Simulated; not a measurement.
# CoF3, PBE +U: a self-consistent calculation at fixed positions

Program: an electronic-structure code (development build), plane waves with its own PAW datasets. The cell is a known structure type with other elements put in, at an estimated volume. It was generated, and needn't be a real material.

## Input

Lengths are in Å, energies in eV and positions fractional. Keys for the starting density, mixing and convergence are left out.

```yaml
crystal:
  lattice:
    - [3.79184911, 0.0, 0.0]
    - [0.0, 3.79184911, 0.0]
    - [0.0, 0.0, 3.79184911]
  symmetry: { detect: false, time_reversal: true }
  atoms:
    - { symbol: Co, position: [0.0, 0.0, 0.0], spin: 4.0 }
    - { symbol: F, position: [0.5, 0.0, 0.0] }
    - { symbol: F, position: [0.0, 0.5, 0.0] }
    - { symbol: F, position: [0.0, 0.0, 0.5] }
kpoints:
  mp_grid: { grid: [5, 5, 5], shift: [0.0, 0.0, 0.0] }
magnetization:
  spin_polarized: true
scf:
  occupations: { method: fermi_dirac, width: 0.0224 }
  lower_state_search: "off"
hamiltonian:
  pseudopotentials: { kind: paw }
  xc: pbe
  hubbard:
    projectors: all-electron-ortho-atomic
    sites: [{ l: d, u_eff: 4.54, site: 0 }]
basis:
  ecutwfc: 420
```

## Result

- Free energy: -7547.9362 eV per cell, -1886.9841 eV per atom (its zero depends on the PAW datasets)
- Energy extrapolated to zero smearing: -7547.9362 eV per cell
- Valence electrons: 38
- k-points at the start of the run: 63
- Spin: collinear
- Total spin moment of the cell: about 4.0 μB

Electrons near each atom are the smooth valence density's integral over a sphere (radii in Å: Co 1.39, F 0.96). The spheres may overlap, only waves up to 11 Å⁻¹ are summed, and the values aren't ionic charges. The spin moments are the program's own, from other spheres that don't overlap.

| Atom | Electrons | Spin moment, μB |
|---|---|---|
| Co 1 | 17.17 | 3.17 |
| F 2 | 6.74 | 0.20 |
| F 3 | 6.75 | 0.17 |
| F 4 | 6.74 | 0.20 |

Eigenvalues of the Hubbard occupation matrices (spin up; spin down):

- Co 1 3d: 0.99 0.99 1.00 1.00 1.00; 0.12 0.14 0.21 0.22 1.00

Long-wave Fourier components of the smooth valence density, as the integral over the cell of the density times exp(-iG·r), in electrons:

| h k l | d, Å | Re | Im |
|---|---|---|---|
| 0 0 1 | 3.792 | 19.4 | 0.00 |
| 0 1 0 | 3.792 | 19.3 | 0.00 |
| 1 0 0 | 3.792 | 19.4 | 0.00 |
| 0 1 1 | 2.681 | 6.32 | 0.00 |
| 0 1 -1 | 2.681 | 6.32 | 0.00 |
| 1 0 1 | 2.681 | 6.28 | 0.00 |
| 1 0 -1 | 2.681 | 6.44 | 0.00 |
| 1 1 0 | 2.681 | 6.32 | 0.00 |
| 1 -1 0 | 2.681 | 6.32 | 0.00 |
| 1 1 1 | 2.189 | -3.01 | 0.00 |
| 1 1 -1 | 2.189 | -2.92 | 0.00 |
| 1 -1 1 | 2.189 | -3.01 | 0.00 |
| 1 -1 -1 | 2.189 | -2.92 | 0.00 |
| 0 0 2 | 1.896 | 20.4 | 0.00 |

This state isn't known to be the ground state.
